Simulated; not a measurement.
# Pd2N2Ca2Co, PBE +U: a self-consistent calculation at fixed positions

Program: an electronic-structure code (development build), plane waves with its own PAW datasets. The cell is a crystal's, with a point defect. It was generated, and needn't be a real material.

## Input

Lengths are in Å, energies in eV and positions fractional. Keys for the starting density, mixing and convergence are left out.

```yaml
crystal:
  lattice:
    - [2.302759, 3.882868, 0.034316]
    - [-2.307345, 3.922842, 4.383308]
    - [2.284906, -3.835234, 4.290855]
  atoms:
    - { symbol: Pd, position: [0.648041, 0.825242, 0.18456], spin: 1.0 }
    - { symbol: Pd, position: [0.701564, 0.344973, 0.667997], spin: 1.0 }
    - { symbol: "N", position: [0.646871, 0.151782, 0.39704] }
    - { symbol: "N", position: [0.689852, 0.593383, 0.910788] }
    - { symbol: Ca, position: [0.925639, 0.247541, 0.225144] }
    - { symbol: Ca, position: [0.966027, 0.78855, 0.743643] }
    - { symbol: Co, position: [0.357782, 0.177925, 0.918575], spin: -3.0 }
kpoints:
  mp_grid: { grid: [5, 3, 3], shift: [0.0, 0.5, 0.0] }
magnetization:
  spin_polarized: true
scf:
  occupations: { method: gaussian, width: 0.0112 }
hamiltonian:
  pseudopotentials: { kind: paw }
  xc: pbe
  hubbard:
    sites: [{ species: Co, l: d, u_eff: 5.34 }]
    projectors: all-electron-ortho-atomic
basis:
  ecutwfc: 420
```

## Result

- Free energy: -23470.6791 eV per cell, -3352.9542 eV per atom (its zero depends on the PAW datasets)
- Energy extrapolated to zero smearing: -23470.6790 eV per cell
- Valence electrons: 83
- k-points at the start of the run: 23
- Spin: collinear
- Total spin moment of the cell: about -2.0 μB

Electrons near each atom are the smooth valence density's integral over a sphere (radii in Å: Pd 1.40, N 1.02, Ca 1.40, Co 1.39). The spheres may overlap, only waves up to 11 Å⁻¹ are summed, and the values aren't ionic charges. The spin moments are the program's own, from other spheres that don't overlap.

| Atom | Electrons | Spin moment, μB |
|---|---|---|
| Pd 1 | 17.14 | -0.01 |
| Pd 2 | 17.29 | 0.01 |
| N 3 | 4.64 | 0.02 |
| N 4 | 4.56 | 0.01 |
| Ca 5 | 8.59 | 0.00 |
| Ca 6 | 8.33 | 0.00 |
| Co 7 | 16.14 | -1.89 |

Eigenvalues of the Hubbard occupation matrices (spin up; spin down):

- Co 7 3d: 0.02 0.02 0.96 0.97 0.98; 0.98 0.98 0.99 0.99 0.99

Long-wave Fourier components of the smooth valence density, as its integral over the cell times exp(-iG·r), in electrons:

| h k l | d, Å | Re | Im |
|---|---|---|---|
| 0 1 0 | 5.887 | 6.05 | -14.5 |
| 0 0 1 | 5.800 | 13.3 | 6.53 |
| 0 1 1 | 4.336 | 18.3 | -8.72 |
| 1 1 0 | 4.029 | -10.4 | -2.55 |
| 1 0 -1 | 3.978 | -13.2 | -11.6 |
| 1 0 0 | 3.959 | -12.5 | 24.9 |
| 0 1 -1 | 3.953 | -4.05 | 13.9 |
| 1 1 -1 | 3.880 | -16.7 | -16.9 |
| 0 2 0 | 2.943 | -28.9 | 6.21 |
| 1 1 1 | 2.933 | -28.4 | 7.44 |
| 1 2 0 | 2.921 | -19.7 | -3.79 |
| 1 -1 -1 | 2.915 | -18.8 | -2.04 |
| 0 0 2 | 2.900 | -15.5 | -3.39 |
| 1 0 -2 | 2.863 | -28.2 | -14.3 |

This state isn't known to be the ground state.
